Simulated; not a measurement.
# Zn4La2, PBE: a self-consistent calculation at fixed positions

Program: an electronic-structure code (development build), plane waves with its own PAW datasets. The cell is strained, with displaced atoms. It was generated, and needn't be a real material.

## Input

Lengths are in Å, energies in eV and positions fractional. Keys for the starting density, mixing and convergence are left out.

```yaml
crystal:
  lattice:
    - [-2.346837, 3.791735, 3.951597]
    - [4.658861, 0.048349, -0.068524]
    - [2.425557, 3.832994, -3.94463]
  atoms:
    - { symbol: Zn, position: [0.259533, 0.209011, 0.864408] }
    - { symbol: Zn, position: [0.615143, 0.182506, 0.282494] }
    - { symbol: Zn, position: [0.796963, 0.804627, 0.107255] }
    - { symbol: Zn, position: [0.414223, 0.861967, 0.708547] }
    - { symbol: La, position: [0.786901, 0.539371, 0.704817] }
    - { symbol: La, position: [0.202539, 0.432983, 0.280414] }
kpoints:
  mp_grid: { grid: [4, 5, 4], shift: [0.0, 0.5, 0.5] }
magnetization:
  spin_polarized: false
scf:
  occupations: { method: fermi_dirac, width: 0.0116 }
  lower_state_search: "off"
hamiltonian:
  pseudopotentials: { kind: paw }
  xc: pbe
basis:
  ecutwfc: 420
```

## Result

- Free energy: -25778.2613 eV per cell, -4296.3769 eV per atom (its zero depends on the PAW datasets)
- Energy extrapolated to zero smearing: -25778.2604 eV per cell
- Valence electrons: 70
- k-points at the start of the run: 40
- Spin: not polarised

Electrons near each atom are the smooth valence density's integral over a sphere (radii in Å: Zn 1.40, La 1.40). The spheres may overlap, only waves up to 11 Å⁻¹ are summed, and the values aren't ionic charges.

| Atom | Electrons |
|---|---|
| Zn 1 | 11.27 |
| Zn 2 | 11.30 |
| Zn 3 | 11.23 |
| Zn 4 | 11.31 |
| La 5 | 8.21 |
| La 6 | 8.20 |

Long-wave Fourier components of the smooth valence density, as its integral over the cell times exp(-iG·r), in electrons:

| h k l | d, Å | Re | Im |
|---|---|---|---|
| 1 0 0 | 5.467 | -10.6 | 1.30 |
| 0 0 1 | 5.454 | 6.81 | 1.06 |
| 1 -1 -1 | 4.054 | 10.4 | -1.13 |
| 0 1 1 | 4.011 | -2.40 | 2.66 |
| 0 1 0 | 3.951 | 4.88 | -2.68 |
| 1 -1 0 | 3.938 | 1.67 | -3.45 |
| 1 0 -1 | 3.913 | -8.31 | 3.84 |
| 1 0 1 | 3.812 | 17.9 | -3.14 |
| 1 -1 -2 | 2.835 | 11.5 | 0.18 |
| 2 -1 -1 | 2.812 | -13.5 | 4.82 |
| 0 1 2 | 2.801 | 20.7 | 3.48 |
| 1 1 1 | 2.769 | 15.3 | -1.29 |
| 1 1 0 | 2.768 | -17.1 | 2.52 |
| 2 -1 0 | 2.754 | 21.1 | -0.51 |

This state isn't known to be the ground state.
